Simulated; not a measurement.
# Ir12Mo4, PBE: a self-consistent calculation at fixed positions

Program: an electronic-structure code (development build), plane waves with its own PAW datasets. The cell is disordered. It was generated, and needn't be a real material.

## Input

Lengths are in Å, energies in eV and positions fractional. Keys for the starting density, mixing and convergence are left out.

```yaml
crystal:
  lattice:
    - [6.024822, 0.557671, 0.211137]
    - [0.610654, 5.723056, -0.311733]
    - [-0.000674, 0.52219, 6.806059]
  atoms:
    - { symbol: Ir, position: [0.156741, 0.967124, 0.609826] }
    - { symbol: Ir, position: [0.906504, 0.102553, 0.080721] }
    - { symbol: Ir, position: [0.545619, 0.04977, 0.225262] }
    - { symbol: Ir, position: [0.490861, 0.635964, 0.093704] }
    - { symbol: Ir, position: [0.94108, 0.651221, 0.520472] }
    - { symbol: Ir, position: [0.590326, 0.290463, 0.886223] }
    - { symbol: Ir, position: [0.719675, 0.374891, 0.32437] }
    - { symbol: Ir, position: [0.286248, 0.564487, 0.733337] }
    - { symbol: Ir, position: [0.235119, 0.277254, 0.048984] }
    - { symbol: Ir, position: [0.4746, 0.918162, 0.824508] }
    - { symbol: Ir, position: [0.855007, 0.711275, 0.184467] }
    - { symbol: Ir, position: [0.922919, 0.792892, 0.846432] }
    - { symbol: Mo, position: [0.739333, 0.066627, 0.583982] }
    - { symbol: Mo, position: [0.300237, 0.443346, 0.368199] }
    - { symbol: Mo, position: [0.972534, 0.338174, 0.776657] }
    - { symbol: Mo, position: [0.525348, 0.744541, 0.487352] }
kpoints:
  mp_grid: { grid: [3, 3, 3], shift: [0.0, 0.0, 0.0] }
magnetization:
  spin_polarized: false
scf:
  occupations: { method: fermi_dirac }
  lower_state_search: "off"
hamiltonian:
  pseudopotentials: { kind: paw }
  xc: pbe
basis:
  ecutwfc: 420
```

## Result

- Free energy: -163030.9036 eV per cell, -10189.4315 eV per atom (its zero depends on the PAW datasets)
- Energy extrapolated to zero smearing: -163030.6700 eV per cell
- Valence electrons: 260
- k-points at the start of the run: 14
- Spin: not polarised

Electrons near each atom are the smooth valence density's integral over a sphere (radii in Å: Ir 1.40, Mo 1.40). The spheres may overlap, only waves up to 11 Å⁻¹ are summed, and the values aren't ionic charges.

| Atom | Electrons |
|---|---|
| Ir 1 | 16.70 |
| Ir 2 | 16.88 |
| Ir 3 | 16.78 |
| Ir 4 | 16.64 |
| Ir 5 | 17.01 |
| Ir 6 | 16.93 |
| Ir 7 | 16.90 |
| Ir 8 | 16.80 |
| Ir 9 | 16.66 |
| Ir 10 | 16.65 |
| Ir 11 | 16.84 |
| Ir 12 | 16.93 |
| Mo 13 | 13.44 |
| Mo 14 | 13.17 |
| Mo 15 | 13.38 |
| Mo 16 | 13.55 |

Long-wave Fourier components of the smooth valence density, as its integral over the cell times exp(-iG·r), in electrons:

| h k l | d, Å | Re | Im |
|---|---|---|---|
| 0 0 1 | 6.819 | 11.3 | 8.11 |
| 1 0 0 | 5.934 | -8.81 | 18.4 |
| 0 1 0 | 5.653 | -1.86 | 7.75 |
| 1 0 1 | 4.564 | 13.0 | 17.6 |
| 1 1 0 | 4.559 | -2.06 | 18.7 |
| 1 0 -1 | 4.394 | -28.6 | -14.4 |
| 0 1 1 | 4.383 | -3.73 | -8.79 |
| 0 1 -1 | 4.322 | 15.7 | -32.3 |
| 1 1 1 | 3.864 | -5.53 | 10.6 |
| 1 -1 0 | 3.745 | 1.29 | 9.33 |
| 1 1 -1 | 3.721 | -0.04 | -7.55 |
| 0 0 2 | 3.410 | -8.68 | -9.10 |
| 1 -1 1 | 3.304 | 13.5 | -7.47 |
| 1 -1 -1 | 3.263 | 19.3 | 22.4 |

This state isn't known to be the ground state.
